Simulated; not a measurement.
# Mg12Gd, PBE: a self-consistent calculation at fixed positions

Program: an electronic-structure code (development build), plane waves with its own PAW datasets. The cell is a known structure type with other elements put in, then strained and with its atoms displaced. It was generated, and needn't be a real material.

## Input

Lengths are in Å, energies in eV and positions fractional. Keys for the starting density, mixing and convergence are left out.

```yaml
crystal:
  lattice:
    - [-0.003011, 0.021093, 5.93099]
    - [5.171462, -5.162094, 2.944541]
    - [5.170505, 5.158126, -2.949776]
  atoms:
    - { symbol: Mg, position: [0.51369, 0.958271, 0.475208] }
    - { symbol: Mg, position: [0.441363, 0.519264, 0.006675] }
    - { symbol: Mg, position: [0.02843, 0.946888, 0.488192] }
    - { symbol: Mg, position: [0.026991, 0.501233, 0.991093] }
    - { symbol: Gd, position: [0.995052, 0.006397, 0.987841] }
    - { symbol: Mg, position: [0.942504, 0.379464, 0.32209] }
    - { symbol: Mg, position: [0.339029, 0.67832, 0.382091] }
    - { symbol: Mg, position: [0.988883, 0.646695, 0.64859] }
    - { symbol: Mg, position: [0.695575, 0.36124, 0.658781] }
    - { symbol: Mg, position: [0.505955, 0.760441, 0.805037] }
    - { symbol: Mg, position: [0.231863, 0.229179, 0.749072] }
    - { symbol: Mg, position: [0.586934, 0.204522, 0.25524] }
    - { symbol: Mg, position: [0.749613, 0.737654, 0.21272] }
kpoints:
  mp_grid: { grid: [4, 3, 3], shift: [0.5, 0.5, 0.5] }
magnetization:
  spin_polarized: false
scf:
  occupations: { method: fermi_dirac }
  lower_state_search: "off"
hamiltonian:
  pseudopotentials: { kind: paw }
  xc: pbe
basis:
  ecutwfc: 420
```

## Result

- Free energy: -32409.1636 eV per cell, -2493.0126 eV per atom (its zero depends on the PAW datasets)
- Energy extrapolated to zero smearing: -32408.6286 eV per cell
- Valence electrons: 138
- k-points at the start of the run: 18
- Spin: not polarised

Electrons near each atom are the smooth valence density's integral over a sphere (radii in Å: Mg 1.40, Gd 1.40). The spheres may overlap, only waves up to 11 Å⁻¹ are summed, and the values aren't ionic charges.

| Atom | Electrons |
|---|---|
| Mg 1 | 8.95 |
| Mg 2 | 9.02 |
| Mg 3 | 9.05 |
| Mg 4 | 9.02 |
| Gd 5 | 15.72 |
| Mg 6 | 8.89 |
| Mg 7 | 8.97 |
| Mg 8 | 8.91 |
| Mg 9 | 8.86 |
| Mg 10 | 8.92 |
| Mg 11 | 8.88 |
| Mg 12 | 8.89 |
| Mg 13 | 8.99 |

Long-wave Fourier components of the smooth valence density, as its integral over the cell times exp(-iG·r), in electrons:

| h k l | d, Å | Re | Im |
|---|---|---|---|
| 0 1 0 | 7.315 | -3.29 | 8.68 |
| 0 0 1 | 7.310 | -0.32 | -0.41 |
| 0 1 1 | 5.171 | -6.43 | -4.67 |
| 0 1 -1 | 5.171 | -8.71 | -1.20 |
| 1 0 0 | 5.161 | 9.07 | 4.44 |
| 1 0 -1 | 5.147 | -3.04 | -5.23 |
| 1 1 0 | 5.143 | 5.98 | -4.94 |
| 1 1 -1 | 5.129 | -1.20 | 4.47 |
| 1 -1 0 | 3.660 | 0.91 | 2.80 |
| 0 2 0 | 3.658 | 3.08 | 1.22 |
| 1 0 1 | 3.657 | 17.2 | 1.01 |
| 1 -1 -1 | 3.655 | 19.3 | 1.82 |
| 0 0 2 | 3.655 | 4.61 | 6.80 |
| 1 1 1 | 3.651 | 11.3 | -0.14 |

This state isn't known to be the ground state.
